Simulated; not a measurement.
# Nd2Cu2Ga6, PBE +U: a self-consistent calculation at fixed positions

Program: an electronic-structure code (development build), plane waves with its own PAW datasets. The cell matches entry 4344618 of the Crystallography Open Database, at 0.961 times its volume per atom.

## Input

Lengths are in Å, energies in eV and positions fractional. Keys for the starting density, mixing and convergence are left out.

```yaml
crystal:
  lattice:
    - [0.0, 0.0, 10.27309999]
    - [-4.13657834, 4.13657834, 0.0]
    - [2.06828917, 2.06828917, -5.13654999]
  atoms:
    - { symbol: Nd, position: [0.0691, 0.5, 0.0], spin: 3.0 }
    - { symbol: Nd, position: [0.5691, 0.0, 0.0], spin: 3.0 }
    - { symbol: Cu, position: [0.1834, 0.0, 0.0], spin: 1.0 }
    - { symbol: Cu, position: [0.6834, 0.5, 0.0], spin: 1.0 }
    - { symbol: Ga, position: [0.4558, 0.5, 0.0], spin: 0.0 }
    - { symbol: Ga, position: [0.9558, 0.0, 0.0], spin: 0.0 }
    - { symbol: Ga, position: [0.0697, 0.75, 0.5], spin: 0.0 }
    - { symbol: Ga, position: [0.5697, 0.25, 0.5], spin: 0.0 }
    - { symbol: Ga, position: [0.0697, 0.25, 0.5], spin: 0.0 }
    - { symbol: Ga, position: [0.5697, 0.75, 0.5], spin: 0.0 }
kpoints:
  mp_grid: { grid: [4, 3, 6], shift: [0.5, 0.0, 0.5] }
magnetization:
  spin_polarized: true
scf:
  occupations: { method: fermi_dirac }
hamiltonian:
  pseudopotentials: { kind: paw }
  xc: pbe
  hubbard:
    projectors: all-electron-ortho-atomic
    sites:
      - { species: Cu, l: d, u_eff: 4.83 }
      - { species: Nd, l: f, u_eff: 5.05 }
basis:
  ecutwfc: 420
```

## Result

- Free energy: -50612.4930 eV per cell, -5061.2493 eV per atom (its zero depends on the PAW datasets)
- Energy extrapolated to zero smearing: -50612.4394 eV per cell
- Valence electrons: 144
- k-points at the start of the run: 24
- Spin: collinear
- Total spin moment of the cell: about 6.3 μB

Electrons near each atom are the smooth valence density's integral over a sphere (radii in Å: Nd 1.40, Cu 1.40, Ga 1.40). The spheres may overlap, only waves up to 11 Å⁻¹ are summed, and the values aren't ionic charges. The spin moments are the program's own, from other spheres that don't overlap.

| Atom | Electrons | Spin moment, μB |
|---|---|---|
| Nd 1 | 11.58 | 3.06 |
| Nd 2 | 11.58 | 3.06 |
| Cu 3 | 18.89 | 0.00 |
| Cu 4 | 18.89 | 0.00 |
| Ga 5 | 12.46 | -0.01 |
| Ga 6 | 12.46 | -0.01 |
| Ga 7 | 12.27 | -0.01 |
| Ga 8 | 12.27 | -0.01 |
| Ga 9 | 12.27 | -0.01 |
| Ga 10 | 12.27 | -0.01 |

Long-wave Fourier components of the smooth valence density, as the integral over the cell of the density times exp(-iG·r), in electrons:

| h k l | d, Å | Re | Im |
|---|---|---|---|
| 2 0 -1 | 5.136 | -19.3 | 4.93 |
| 1 1 0 | 3.837 | 17.5 | -16.7 |
| 1 -1 0 | 3.837 | 17.5 | -16.7 |
| 1 1 -1 | 3.837 | 17.5 | -16.7 |
| 1 -1 -1 | 3.837 | 17.5 | -16.7 |
| 0 0 1 | 2.925 | 23.3 | 0.00 |
| 0 2 0 | 2.925 | 23.3 | 0.00 |
| 3 1 -1 | 2.638 | -17.6 | 31.4 |
| 3 -1 -1 | 2.638 | -17.6 | 31.4 |
| 3 1 -2 | 2.638 | -17.5 | 31.4 |
| 3 -1 -2 | 2.638 | -17.5 | 31.4 |
| 4 0 -2 | 2.568 | -3.09 | -0.94 |
| 2 0 0 | 2.542 | 23.6 | -44.2 |
| 2 2 -1 | 2.542 | 23.7 | -44.2 |

This state isn't known to be the ground state. An open f shell has many self-consistent states, and a run often ends in a higher one.
